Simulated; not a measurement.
# Ge4Bi2Co4, PBE: a self-consistent calculation at fixed positions

Program: an electronic-structure code (development build), plane waves with its own PAW datasets. The cell is a known structure type with other elements put in, at an estimated volume. It was generated, and needn't be a real material.

## Input

Lengths are in Å, energies in eV and positions fractional. Keys for the starting density, mixing and convergence are left out.

```yaml
crystal:
  lattice:
    - [0.0, 3.705271, 0.0]
    - [7.410542, 0.0, 0.0]
    - [1.852636, 1.852636, -6.416131]
  atoms:
    - { symbol: Ge, position: [0.3474, 0.1737, 0.3052] }
    - { symbol: Ge, position: [0.3474, 0.6737, 0.3052] }
    - { symbol: Ge, position: [0.6526, 0.3263, 0.6948] }
    - { symbol: Ge, position: [0.6526, 0.8263, 0.6948] }
    - { symbol: Bi, position: [0.0, 0.0, 0.0] }
    - { symbol: Bi, position: [0.0, 0.5, 0.0] }
    - { symbol: Co, position: [0.75, 0.125, 0.5] }
    - { symbol: Co, position: [0.75, 0.625, 0.5] }
    - { symbol: Co, position: [0.25, 0.375, 0.5] }
    - { symbol: Co, position: [0.25, 0.875, 0.5] }
kpoints:
  mp_grid: { grid: [5, 3, 3], shift: [0.0, 0.0, 0.0] }
magnetization:
  spin_polarized: true
  magnetic_field: 2.19
scf:
  occupations: { method: methfessel_paxton, width: 0.1393 }
hamiltonian:
  pseudopotentials: { kind: paw }
  xc: pbe
basis:
  ecutwfc: 420
```

## Result

- Free energy: -62474.7758 eV per cell, -6247.4776 eV per atom (its zero depends on the PAW datasets)
- Energy extrapolated to zero smearing: -62474.7739 eV per cell
- Valence electrons: 154
- k-points at the start of the run: 23
- Spin: collinear, with every site's spin moment under 0.01 μB

Electrons near each atom are the smooth valence density's integral over a sphere (radii in Å: Ge 1.40, Bi 1.40, Co 1.39). The spheres may overlap, only waves up to 11 Å⁻¹ are summed, and the values aren't ionic charges.

| Atom | Electrons |
|---|---|
| Ge 1 | 13.49 |
| Ge 2 | 13.49 |
| Ge 3 | 13.49 |
| Ge 4 | 13.49 |
| Bi 5 | 12.64 |
| Bi 6 | 12.64 |
| Co 7 | 17.30 |
| Co 8 | 17.30 |
| Co 9 | 17.30 |
| Co 10 | 17.30 |

Long-wave Fourier components of the smooth valence density, as its integral over the cell times exp(-iG·r), in electrons:

| h k l | d, Å | Re | Im |
|---|---|---|---|
| 0 0 1 | 6.416 | -55.2 | 0.00 |
| 0 2 1 | 3.560 | -5.86 | 0.00 |
| 1 0 0 | 3.560 | -5.89 | 0.00 |
| 1 0 1 | 3.560 | -5.89 | 0.00 |
| 0 2 0 | 3.560 | -5.87 | 0.00 |
| 0 0 2 | 3.208 | 38.3 | 0.00 |
| 0 2 2 | 2.801 | 50.3 | 0.00 |
| 1 0 2 | 2.801 | 50.3 | 0.00 |
| 1 0 -1 | 2.801 | 50.3 | 0.00 |
| 0 2 -1 | 2.801 | 50.3 | 0.00 |
| 1 2 1 | 2.620 | 2.01 | 0.00 |
| 1 -2 0 | 2.620 | 2.03 | 0.00 |
| 1 2 2 | 2.426 | 44.9 | 0.00 |
| 1 -2 -1 | 2.426 | 44.9 | 0.00 |

This state isn't known to be the ground state.
